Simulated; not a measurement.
# Ca2Ni2Ga4, r2SCAN: a self-consistent calculation at fixed positions

Program: an electronic-structure code (development build), plane waves with its own PAW datasets. The cell is strained, with displaced atoms. It was generated, and needn't be a real material.

## Input

Lengths are in Å, energies in eV and positions fractional. Keys for the starting density, mixing and convergence are left out.

```yaml
crystal:
  lattice:
    - [3.977879, -0.041384, -0.018045]
    - [2.041789, -5.095559, -0.092649]
    - [0.030948, -0.112308, -6.946023]
  atoms:
    - { symbol: Ca, position: [0.441051, 0.100206, 0.260737] }
    - { symbol: Ca, position: [0.565421, 0.888762, 0.721123] }
    - { symbol: Ni, position: [0.235129, 0.460737, 0.770802] }
    - { symbol: Ni, position: [0.755725, 0.526175, 0.227897] }
    - { symbol: Ga, position: [0.191225, 0.665983, 0.444932] }
    - { symbol: Ga, position: [0.803798, 0.366003, 0.940417] }
    - { symbol: Ga, position: [0.819104, 0.317137, 0.581535] }
    - { symbol: Ga, position: [0.110669, 0.683384, 0.053163] }
kpoints:
  mp_grid: { grid: [5, 4, 3], shift: [0.0, 0.0, 0.0] }
magnetization:
  spin_polarized: false
scf:
  occupations: { method: fermi_dirac }
  lower_state_search: "off"
hamiltonian:
  pseudopotentials: { kind: paw }
  xc: r2scan
basis:
  ecutwfc: 500
```

## Result

- Free energy: -30498.3140 eV per cell, -3812.2893 eV per atom (its zero depends on the PAW datasets)
- Energy extrapolated to zero smearing: -30498.2614 eV per cell
- Valence electrons: 108
- k-points at the start of the run: 31
- Spin: not polarised

Electrons near each atom are the smooth valence density's integral over a sphere (radii in Å: Ca 1.40, Ni 1.38, Ga 1.40). The spheres may overlap, only waves up to 11 Å⁻¹ are summed, and the values aren't ionic charges.

| Atom | Electrons |
|---|---|
| Ca 1 | 8.52 |
| Ca 2 | 8.55 |
| Ni 3 | 18.05 |
| Ni 4 | 17.98 |
| Ga 5 | 12.16 |
| Ga 6 | 12.51 |
| Ga 7 | 12.22 |
| Ga 8 | 12.33 |

Long-wave Fourier components of the smooth valence density, as its integral over the cell times exp(-iG·r), in electrons:

| h k l | d, Å | Re | Im |
|---|---|---|---|
| 0 0 1 | 6.943 | 3.18 | 2.17 |
| 0 1 0 | 5.072 | -41.9 | 0.46 |
| 0 1 1 | 4.160 | 4.22 | -0.70 |
| 0 1 -1 | 4.034 | -18.6 | 2.50 |
| 1 1 0 | 3.729 | 0.03 | 0.41 |
| 1 0 0 | 3.677 | 8.94 | 3.12 |
| 0 0 2 | 3.471 | -12.7 | -3.19 |
| 1 1 1 | 3.313 | -15.8 | 0.29 |
| 1 1 -1 | 3.258 | 7.91 | 0.09 |
| 1 0 -1 | 3.255 | -6.40 | 2.75 |
| 1 0 1 | 3.244 | 15.8 | 3.80 |
| 0 1 2 | 2.909 | 5.36 | 2.01 |
| 0 1 -2 | 2.822 | 3.78 | 6.23 |
| 1 2 0 | 2.603 | -26.9 | 0.50 |

This state isn't known to be the ground state.
